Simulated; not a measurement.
# Li4S2O8, PBE: a self-consistent calculation at fixed positions

Program: an electronic-structure code (development build), plane waves with its own PAW datasets. The cell is strained, with displaced atoms. It was generated, and needn't be a real material.

## Input

Lengths are in Å, energies in eV and positions fractional. Keys for the starting density, mixing and convergence are left out.

```yaml
crystal:
  lattice:
    - [2.696623, 4.077641, 0.022139]
    - [2.667685, -4.058141, 0.021543]
    - [-0.049272, -0.000453, -6.063122]
  atoms:
    - { symbol: Li, position: [0.492818, 0.482356, 0.001954] }
    - { symbol: Li, position: [0.492328, 0.443629, 0.502109] }
    - { symbol: Li, position: [0.198791, 0.814904, 0.764711] }
    - { symbol: Li, position: [0.792849, 0.181886, 0.24245] }
    - { symbol: S, position: [0.852765, 0.127724, 0.749105] }
    - { symbol: S, position: [0.149141, 0.878621, 0.260114] }
    - { symbol: O, position: [0.259398, 0.759749, 0.457648] }
    - { symbol: O, position: [0.722796, 0.21524, 0.948603] }
    - { symbol: O, position: [0.751347, 0.227648, 0.547581] }
    - { symbol: O, position: [0.249689, 0.718454, 0.052952] }
    - { symbol: O, position: [0.753991, 0.802683, 0.735835] }
    - { symbol: O, position: [0.274603, 0.168943, 0.260516] }
    - { symbol: O, position: [0.783592, 0.72502, 0.246395] }
    - { symbol: O, position: [0.178765, 0.289042, 0.753442] }
kpoints:
  mp_grid: { grid: [4, 4, 3], shift: [0.5, 0.0, 0.0] }
magnetization:
  spin_polarized: false
scf:
  occupations: { method: fermi_dirac }
  lower_state_search: "off"
hamiltonian:
  pseudopotentials: { kind: paw }
  xc: pbe
basis:
  ecutwfc: 420
```

## Result

- Free energy: -7165.4764 eV per cell, -511.8197 eV per atom (its zero depends on the PAW datasets)
- Energy extrapolated to zero smearing: -7165.4764 eV per cell
- Valence electrons: 72
- k-points at the start of the run: 24
- Spin: not polarised

Electrons near each atom are the smooth valence density's integral over a sphere (radii in Å: Li 1.40, S 1.32, O 0.95). The spheres may overlap, only waves up to 11 Å⁻¹ are summed, and the values aren't ionic charges.

| Atom | Electrons |
|---|---|
| Li 1 | 3.32 |
| Li 2 | 3.31 |
| Li 3 | 3.44 |
| Li 4 | 3.49 |
| S 5 | 10.26 |
| S 6 | 9.72 |
| O 7 | 5.91 |
| O 8 | 5.95 |
| O 9 | 6.01 |
| O 10 | 5.79 |
| O 11 | 5.98 |
| O 12 | 6.25 |
| O 13 | 5.75 |
| O 14 | 5.98 |

Long-wave Fourier components of the smooth valence density, as the integral over the cell of the density times exp(-iG·r), in electrons:

| h k l | d, Å | Re | Im |
|---|---|---|---|
| 0 0 1 | 6.062 | -0.72 | 0.15 |
| 1 0 0 | 4.493 | 2.86 | 0.27 |
| 0 1 0 | 4.463 | 6.06 | -0.38 |
| 1 -1 0 | 4.068 | -2.92 | 1.01 |
| 1 0 -1 | 3.634 | 6.82 | -2.04 |
| 0 1 -1 | 3.618 | -8.53 | 0.82 |
| 1 0 1 | 3.586 | -7.70 | 1.87 |
| 0 1 1 | 3.571 | 5.71 | -0.27 |
| 1 -1 -1 | 3.378 | 11.4 | 1.21 |
| 1 -1 1 | 3.378 | -12.2 | 0.99 |
| 0 0 2 | 3.031 | -7.36 | -0.21 |
| 1 1 0 | 2.682 | 10.4 | 2.86 |
| 1 0 -2 | 2.529 | -10.7 | -0.15 |
| 0 1 -2 | 2.523 | -9.17 | -2.00 |

This state isn't known to be the ground state.
